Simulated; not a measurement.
# B3N6LiCe4, PBE: a self-consistent calculation at fixed positions

Program: an electronic-structure code (development build), plane waves with its own PAW datasets. The cell is a known structure type with other elements put in, then strained and with its atoms displaced. It was generated, and needn't be a real material.

## Input

Lengths are in Å, energies in eV and positions fractional. Keys for the starting density, mixing and convergence are left out.

```yaml
crystal:
  lattice:
    - [-3.681533, 3.690017, 3.694193]
    - [3.684712, -3.68227, 3.689626]
    - [3.683418, 3.684155, -3.686447]
  atoms:
    - { symbol: B, position: [0.999262, 0.497723, 0.503128] }
    - { symbol: B, position: [0.511394, 0.00481, 0.510339] }
    - { symbol: B, position: [0.500191, 0.499358, 0.987131] }
    - { symbol: "N", position: [0.996644, 0.318107, 0.317748] }
    - { symbol: "N", position: [0.306185, 0.978374, 0.303818] }
    - { symbol: "N", position: [0.006245, 0.702435, 0.689953] }
    - { symbol: "N", position: [0.684288, 0.994943, 0.685991] }
    - { symbol: "N", position: [0.318716, 0.321383, 0.008629] }
    - { symbol: "N", position: [0.675895, 0.68215, 0.001355] }
    - { symbol: Li, position: [0.003102, 0.999148, 0.995612] }
    - { symbol: Ce, position: [0.508999, 0.498749, 0.49886] }
    - { symbol: Ce, position: [0.508087, 0.006149, 0.008199] }
    - { symbol: Ce, position: [0.996818, 0.996568, 0.496226] }
    - { symbol: Ce, position: [0.005792, 0.499266, 0.003125] }
kpoints:
  mp_grid: { grid: [4, 4, 4], shift: [0.0, 0.0, 0.5] }
magnetization:
  spin_polarized: false
scf:
  occupations: { method: fermi_dirac }
  lower_state_search: "off"
hamiltonian:
  pseudopotentials: { kind: paw }
  xc: pbe
basis:
  ecutwfc: 420
```

## Result

- Free energy: -29292.3214 eV per cell, -2092.3087 eV per atom (its zero depends on the PAW datasets)
- Energy extrapolated to zero smearing: -29291.8669 eV per cell
- Valence electrons: 90
- k-points at the start of the run: 32
- Spin: not polarised

Electrons near each atom are the smooth valence density's integral over a sphere (radii in Å: B 1.15, N 1.02, Li 1.40, Ce 1.40). The spheres may overlap, only waves up to 11 Å⁻¹ are summed, and the values aren't ionic charges.

| Atom | Electrons |
|---|---|
| B 1 | 4.18 |
| B 2 | 4.21 |
| B 3 | 4.45 |
| N 4 | 5.10 |
| N 5 | 5.00 |
| N 6 | 5.01 |
| N 7 | 5.12 |
| N 8 | 5.02 |
| N 9 | 5.18 |
| Li 10 | 2.91 |
| Ce 11 | 9.37 |
| Ce 12 | 9.37 |
| Ce 13 | 9.37 |
| Ce 14 | 9.37 |

Long-wave Fourier components of the smooth valence density, as its integral over the cell times exp(-iG·r), in electrons:

| h k l | d, Å | Re | Im |
|---|---|---|---|
| 1 0 0 | 5.223 | 1.96 | 0.67 |
| 0 1 0 | 5.218 | 2.15 | 0.59 |
| 0 0 1 | 5.213 | 2.41 | -0.69 |
| 1 0 -1 | 5.213 | 1.72 | -0.94 |
| 0 1 -1 | 5.212 | 1.89 | -0.54 |
| 1 -1 0 | 5.211 | 1.95 | 0.17 |
| 1 1 -1 | 3.692 | -7.04 | 0.39 |
| 1 -1 1 | 3.687 | -7.24 | 1.25 |
| 1 -1 -1 | 3.684 | -7.33 | -0.38 |
| 1 1 0 | 3.016 | -8.41 | 0.53 |
| 1 0 1 | 3.014 | -10.3 | -0.70 |
| 2 0 -1 | 3.014 | -9.74 | -0.57 |
| 0 1 1 | 3.012 | -9.79 | -0.02 |
| 2 -1 0 | 3.012 | -10.2 | 0.34 |

This state isn't known to be the ground state.
